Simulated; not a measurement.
# In4As4Ca2, HSE06: a self-consistent calculation at fixed positions

Program: an electronic-structure code (development build), plane waves with its own PAW datasets. The cell is a known structure type with other elements put in, then strained and with its atoms displaced. It was generated, and needn't be a real material.

## Input

Lengths are in Å, energies in eV and positions fractional. Keys for the starting density, mixing and convergence are left out.

```yaml
crystal:
  lattice:
    - [4.162705, -0.049011, 0.007854]
    - [-2.123797, 3.663495, -0.03216]
    - [0.033562, -0.139307, 17.989845]
  atoms:
    - { symbol: In, position: [0.332505, 0.686702, 0.180019] }
    - { symbol: In, position: [0.647698, 0.356398, 0.67168] }
    - { symbol: In, position: [0.353782, 0.663598, 0.330853] }
    - { symbol: In, position: [0.672594, 0.317446, 0.818926] }
    - { symbol: As, position: [0.247872, 0.59354, 0.597892] }
    - { symbol: As, position: [0.637398, 0.294524, 0.101408] }
    - { symbol: As, position: [0.327727, 0.665672, 0.903562] }
    - { symbol: As, position: [0.68468, 0.339288, 0.401693] }
    - { symbol: Ca, position: [0.018939, 0.990765, 0.006051] }
    - { symbol: Ca, position: [0.986256, 0.975697, 0.497247] }
kpoints:
  mp_grid: { grid: [3, 3, 1], shift: [0, 0, 0] }
magnetization:
  spin_polarized: false
scf:
  occupations: { method: fermi_dirac, width: 0.0831 }
hamiltonian:
  pseudopotentials: { kind: paw }
  xc: hse06
basis:
  ecutwfc: 420
```

## Result

The hybrid ran on the mesh above. Its free energy and density were then corrected to a 5×5×1 mesh, by adding the change that a PBE run showed between the two meshes.

- Free energy: -45477.3253 eV per cell, -4547.7325 eV per atom (its zero depends on the PAW datasets)
- Valence electrons: 132
- k-points at the start of the run: 5
- Spin: not polarised

Electrons near each atom are the smooth valence density's integral over a sphere (radii in Å: In 1.40, As 1.40, Ca 1.40). The spheres may overlap, only waves up to 11 Å⁻¹ are summed, and the values aren't ionic charges.

| Atom | Electrons |
|---|---|
| In 1 | 11.40 |
| In 2 | 11.48 |
| In 3 | 11.45 |
| In 4 | 11.37 |
| As 5 | 14.18 |
| As 6 | 14.14 |
| As 7 | 14.06 |
| As 8 | 14.17 |
| Ca 9 | 8.41 |
| Ca 10 | 8.42 |

Long-wave Fourier components of the smooth valence density, as its integral over the cell times exp(-iG·r), in electrons:

| h k l | d, Å | Re | Im |
|---|---|---|---|
| 0 0 1 | 17.988 | -1.52 | -0.80 |
| 0 0 2 | 8.994 | 8.38 | -0.52 |
| 0 0 3 | 5.996 | 0.20 | -1.63 |
| 0 0 4 | 4.497 | -36.1 | 0.74 |
| 1 -1 0 | 3.650 | -28.6 | -1.68 |
| 0 1 0 | 3.638 | -28.6 | -2.44 |
| 0 0 5 | 3.598 | 3.67 | 0.78 |
| 1 -1 1 | 3.584 | 3.60 | 0.44 |
| 1 0 0 | 3.577 | -23.1 | -2.41 |
| 0 1 -1 | 3.576 | 1.45 | 5.73 |
| 1 -1 -1 | 3.569 | -6.38 | -1.06 |
| 0 1 1 | 3.555 | 13.0 | -3.61 |
| 1 0 -1 | 3.511 | -2.63 | -5.58 |
| 1 0 1 | 3.505 | -7.74 | 2.17 |

This state isn't known to be the ground state.
